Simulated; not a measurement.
# Ba2CuWO6, r2SCAN: a self-consistent calculation at fixed positions

Program: an electronic-structure code (development build), plane waves with its own PAW datasets. The cell is a slab in vacuum. It was generated, and needn't be a real material.

## Input

Lengths are in Å, energies in eV and positions fractional. Keys for the starting density, mixing and convergence are left out.

```yaml
crystal:
  lattice:
    - [5.798825, 0.0, 0.0]
    - [2.634736, 4.990118, 0.0]
    - [0.0, 0.0, 15.751252]
  atoms:
    - { symbol: Ba, position: [0.378763, 0.455602, 0.277226] }
    - { symbol: Ba, position: [0.077946, 0.14085, 0.10082] }
    - { symbol: Cu, position: [0.748922, 0.795157, 0.18407], spin: 1.0 }
    - { symbol: W, position: [0.436104, 0.484349, 0.01979], spin: -1.0 }
    - { symbol: O, position: [0.88293, 0.944131, 0.264295] }
    - { symbol: O, position: [0.589238, 0.148307, 0.113105] }
    - { symbol: O, position: [0.574741, 0.646013, 0.110599] }
    - { symbol: O, position: [0.832404, 0.481901, 0.259199] }
    - { symbol: O, position: [0.298948, 0.025328, 0.268671] }
    - { symbol: O, position: [0.118297, 0.598487, 0.097511] }
kpoints:
  mp_grid: { grid: [4, 4, 1], shift: [0.5, 0.0, 0.0] }
magnetization:
  spin_polarized: true
scf:
  occupations: { method: fermi_dirac }
hamiltonian:
  pseudopotentials: { kind: paw }
  xc: r2scan
basis:
  ecutwfc: 500
```

## Result

- Free energy: -32361.2958 eV per cell, -3236.1296 eV per atom (its zero depends on the PAW datasets)
- Energy extrapolated to zero smearing: -32361.2099 eV per cell
- Valence electrons: 89
- k-points at the start of the run: 8
- Spin: collinear
- Total spin moment of the cell: about -1.0 μB

Electrons near each atom are the smooth valence density's integral over a sphere (radii in Å: Ba 1.40, Cu 1.40, W 1.40, O 0.95). The spheres may overlap, only waves up to 11 Å⁻¹ are summed, and the values aren't ionic charges. The spin moments are the program's own, from other spheres that don't overlap.

| Atom | Electrons | Spin moment, μB |
|---|---|---|
| Ba 1 | 7.31 | -0.01 |
| Ba 2 | 7.33 | -0.01 |
| Cu 3 | 18.84 | -0.20 |
| W 4 | 12.12 | -1.07 |
| O 5 | 5.42 | 0.48 |
| O 6 | 5.54 | 0.05 |
| O 7 | 5.60 | 0.07 |
| O 8 | 5.43 | 0.36 |
| O 9 | 5.33 | 1.03 |
| O 10 | 5.57 | 0.02 |

Long-wave Fourier components of the smooth valence density, as its integral over the cell times exp(-iG·r), in electrons:

| h k l | d, Å | Re | Im |
|---|---|---|---|
| 0 0 1 | 15.751 | 39.4 | -62.9 |
| 0 0 2 | 7.876 | -19.0 | -35.5 |
| 0 0 3 | 5.250 | -7.73 | 2.08 |
| 1 0 0 | 5.128 | -9.35 | 10.3 |
| 0 1 0 | 4.990 | -7.22 | 12.1 |
| 1 1 0 | 4.897 | -5.24 | 9.33 |
| 1 0 1 | 4.876 | 4.63 | 3.30 |
| 1 0 -1 | 4.876 | -22.3 | 1.01 |
| 0 1 1 | 4.757 | 3.40 | 2.49 |
| 0 1 -1 | 4.757 | -20.9 | 6.54 |
| 1 1 1 | 4.676 | 7.14 | 18.3 |
| 1 1 -1 | 4.676 | -1.83 | -6.12 |
| 1 0 2 | 4.297 | 3.11 | -13.0 |
| 1 0 -2 | 4.297 | -20.0 | -17.5 |

This state isn't known to be the ground state.
